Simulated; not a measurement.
# Ba2Au4S4, r2SCAN: a self-consistent calculation at fixed positions

Program: an electronic-structure code (development build), plane waves with its own PAW datasets. The cell matches entry 4345844 of the Crystallography Open Database, at 1.044 times its volume per atom.

## Input

Lengths are in Å, energies in eV and positions fractional. Keys for the starting density, mixing and convergence are left out.

```yaml
crystal:
  lattice:
    - [0.0, 6.482082, 0.0]
    - [6.482082, 0.0, 0.0]
    - [3.241041, 3.241041, -6.486018]
  atoms:
    - { symbol: Ba, position: [0.375, 0.625, 0.75] }
    - { symbol: Ba, position: [0.625, 0.375, 0.25] }
    - { symbol: Au, position: [0.0, 0.5, 0.5] }
    - { symbol: Au, position: [0.5, 0.0, 0.0] }
    - { symbol: Au, position: [0.0, 0.0, 0.5] }
    - { symbol: Au, position: [0.0, 0.0, 0.0] }
    - { symbol: S, position: [0.1303, 0.3803, 0.2394] }
    - { symbol: S, position: [0.3803, 0.1303, 0.7394] }
    - { symbol: S, position: [0.8697, 0.6197, 0.7606] }
    - { symbol: S, position: [0.6197, 0.8697, 0.2606] }
kpoints:
  mp_grid: { grid: [3, 3, 3], shift: [0.0, 0.0, 0.0] }
magnetization:
  spin_polarized: false
scf:
  occupations: { method: fermi_dirac }
  lower_state_search: "off"
hamiltonian:
  pseudopotentials: { kind: paw }
  xc: r2scan
basis:
  ecutwfc: 500
```

## Result

- Free energy: -68217.1533 eV per cell, -6821.7153 eV per atom (its zero depends on the PAW datasets)
- Energy extrapolated to zero smearing: -68217.1533 eV per cell
- Valence electrons: 120
- k-points at the start of the run: 6
- Spin: not polarised

Electrons near each atom are the smooth valence density's integral over a sphere (radii in Å: Ba 1.40, Au 1.40, S 1.32). The spheres may overlap, only waves up to 11 Å⁻¹ are summed, and the values aren't ionic charges.

| Atom | Electrons |
|---|---|
| Ba 1 | 7.32 |
| Ba 2 | 7.32 |
| Au 3 | 17.90 |
| Au 4 | 17.90 |
| Au 5 | 17.90 |
| Au 6 | 17.90 |
| S 7 | 5.48 |
| S 8 | 5.48 |
| S 9 | 5.48 |
| S 10 | 5.48 |

Long-wave Fourier components of the smooth valence density, as its integral over the cell times exp(-iG·r), in electrons:

| h k l | d, Å | Re | Im |
|---|---|---|---|
| 0 1 0 | 5.798 | 22.7 | 0.00 |
| 0 1 1 | 5.798 | 22.7 | 0.00 |
| 1 0 0 | 5.798 | 22.7 | 0.00 |
| 1 0 1 | 5.798 | -22.7 | 0.00 |
| 1 1 0 | 3.743 | -4.67 | 0.00 |
| 1 1 2 | 3.743 | 4.67 | 0.00 |
| 1 -1 1 | 3.743 | 4.67 | 0.00 |
| 1 -1 -1 | 3.743 | -4.67 | 0.00 |
| 0 1 2 | 3.597 | 32.2 | 0.00 |
| 0 1 -1 | 3.597 | 32.2 | 0.00 |
| 1 0 2 | 3.597 | 32.2 | 0.00 |
| 1 0 -1 | 3.597 | -32.2 | 0.00 |
| 0 0 2 | 3.243 | 30.2 | 0.00 |
| 0 2 1 | 3.241 | 19.6 | 0.00 |

This state isn't known to be the ground state.
